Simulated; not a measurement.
# Fe4C4O12, PBE +U: a self-consistent calculation at fixed positions

Program: an electronic-structure code (development build), plane waves with its own PAW datasets. The cell matches entry 9016476 of the Crystallography Open Database, at 1.021 times its volume per atom.

## Input

Lengths are in Å, energies in eV and positions fractional. Keys for the starting density, mixing and convergence are left out.

```yaml
crystal:
  lattice:
    - [2.26638919, 1.30850498, 4.4401494]
    - [-2.26638919, 1.30850498, 4.4401494]
    - [0.0, -5.23399979, 8.88029881]
  atoms:
    - { symbol: Fe, position: [0.0, 0.0, 0.0], spin: 4.0 }
    - { symbol: Fe, position: [0.0, 0.0, 0.5], spin: 4.0 }
    - { symbol: Fe, position: [0.5, 0.5, 0.25], spin: -4.0 }
    - { symbol: Fe, position: [0.5, 0.5, 0.75], spin: -4.0 }
    - { symbol: C, position: [0.25, 0.25, 0.125], spin: 0.0 }
    - { symbol: C, position: [0.25, 0.25, 0.625], spin: 0.0 }
    - { symbol: C, position: [0.75, 0.75, 0.375], spin: 0.0 }
    - { symbol: C, position: [0.75, 0.75, 0.875], spin: 0.0 }
    - { symbol: O, position: [0.5288, 0.9712, 0.125], spin: 0.0 }
    - { symbol: O, position: [0.5288, 0.9712, 0.625], spin: 0.0 }
    - { symbol: O, position: [0.25, 0.5288, 0.4856], spin: 0.0 }
    - { symbol: O, position: [0.25, 0.5288, 0.9856], spin: 0.0 }
    - { symbol: O, position: [0.9712, 0.25, 0.2644], spin: 0.0 }
    - { symbol: O, position: [0.9712, 0.25, 0.7644], spin: 0.0 }
    - { symbol: O, position: [0.4712, 0.0288, 0.375], spin: 0.0 }
    - { symbol: O, position: [0.4712, 0.0288, 0.875], spin: 0.0 }
    - { symbol: O, position: [0.75, 0.4712, 0.0144], spin: 0.0 }
    - { symbol: O, position: [0.75, 0.4712, 0.5144], spin: 0.0 }
    - { symbol: O, position: [0.0288, 0.75, 0.2356], spin: 0.0 }
    - { symbol: O, position: [0.0288, 0.75, 0.7356], spin: 0.0 }
kpoints:
  mp_grid: { grid: [5, 5, 3], shift: [0.5, 0.5, 0.0] }
magnetization:
  spin_polarized: true
scf:
  occupations: { method: gaussian, width: 0.0825 }
hamiltonian:
  pseudopotentials: { kind: paw }
  xc: pbe
  hubbard:
    projectors: all-electron-ortho-atomic
    sites:
      - { species: Fe, l: d, u_eff: 6.27 }
      - { species: O, l: p, u_eff: 2.0 }
basis:
  ecutwfc: 420
```

## Result

- Free energy: -25709.6032 eV per cell, -1285.4802 eV per atom (its zero depends on the PAW datasets)
- Energy extrapolated to zero smearing: -25709.6032 eV per cell
- Valence electrons: 152
- k-points at the start of the run: 38
- Spin: collinear
- Total spin moment of the cell: about 0.0 μB

Electrons near each atom are the smooth valence density's integral over a sphere (radii in Å: Fe 1.40, C 1.06, O 0.95). The spheres may overlap, only waves up to 11 Å⁻¹ are summed, and the values aren't ionic charges. The spin moments are the program's own, from other spheres that don't overlap.

| Atom | Electrons | Spin moment, μB |
|---|---|---|
| Fe 1 | 16.13 | 3.37 |
| Fe 2 | 16.13 | 3.37 |
| Fe 3 | 16.13 | -3.37 |
| Fe 4 | 16.13 | -3.37 |
| C 5 | 6.25 | 0.00 |
| C 6 | 6.25 | 0.00 |
| C 7 | 6.25 | 0.00 |
| C 8 | 6.25 | 0.00 |
| O 9 | 6.13 | 0.00 |
| O 10 | 6.13 | 0.00 |
| O 11 | 6.13 | 0.00 |
| O 12 | 6.13 | 0.00 |
| O 13 | 6.13 | 0.00 |
| O 14 | 6.13 | 0.00 |
| O 15 | 6.13 | 0.00 |
| O 16 | 6.13 | 0.00 |
| O 17 | 6.13 | 0.00 |
| O 18 | 6.13 | 0.00 |
| O 19 | 6.13 | 0.00 |
| O 20 | 6.13 | 0.00 |

Long-wave Fourier components of the smooth valence density, as its integral over the cell times exp(-iG·r), in electrons:

| h k l | d, Å | Re | Im |
|---|---|---|---|
| 0 0 2 | 3.765 | 0.07 | 0.00 |
| 1 0 0 | 3.765 | -0.07 | 0.00 |
| 1 1 0 | 3.382 | 26.9 | 0.00 |
| 1 0 2 | 3.382 | 26.7 | 0.00 |
| 0 1 2 | 3.382 | 26.9 | 0.00 |
| 2 1 2 | 2.539 | 57.7 | 0.00 |
| 1 2 2 | 2.539 | 57.8 | 0.00 |
| 1 1 4 | 2.539 | 57.7 | 0.00 |
| 0 1 -2 | 2.266 | 24.3 | 0.00 |
| 1 0 -2 | 2.266 | 24.5 | 0.00 |
| 1 -1 0 | 2.266 | 24.3 | 0.00 |
| 2 2 4 | 2.220 | -10.0 | 0.00 |
| 2 2 2 | 2.204 | -0.41 | 0.00 |
| 1 2 4 | 2.204 | 0.41 | 0.00 |

This state isn't known to be the ground state.
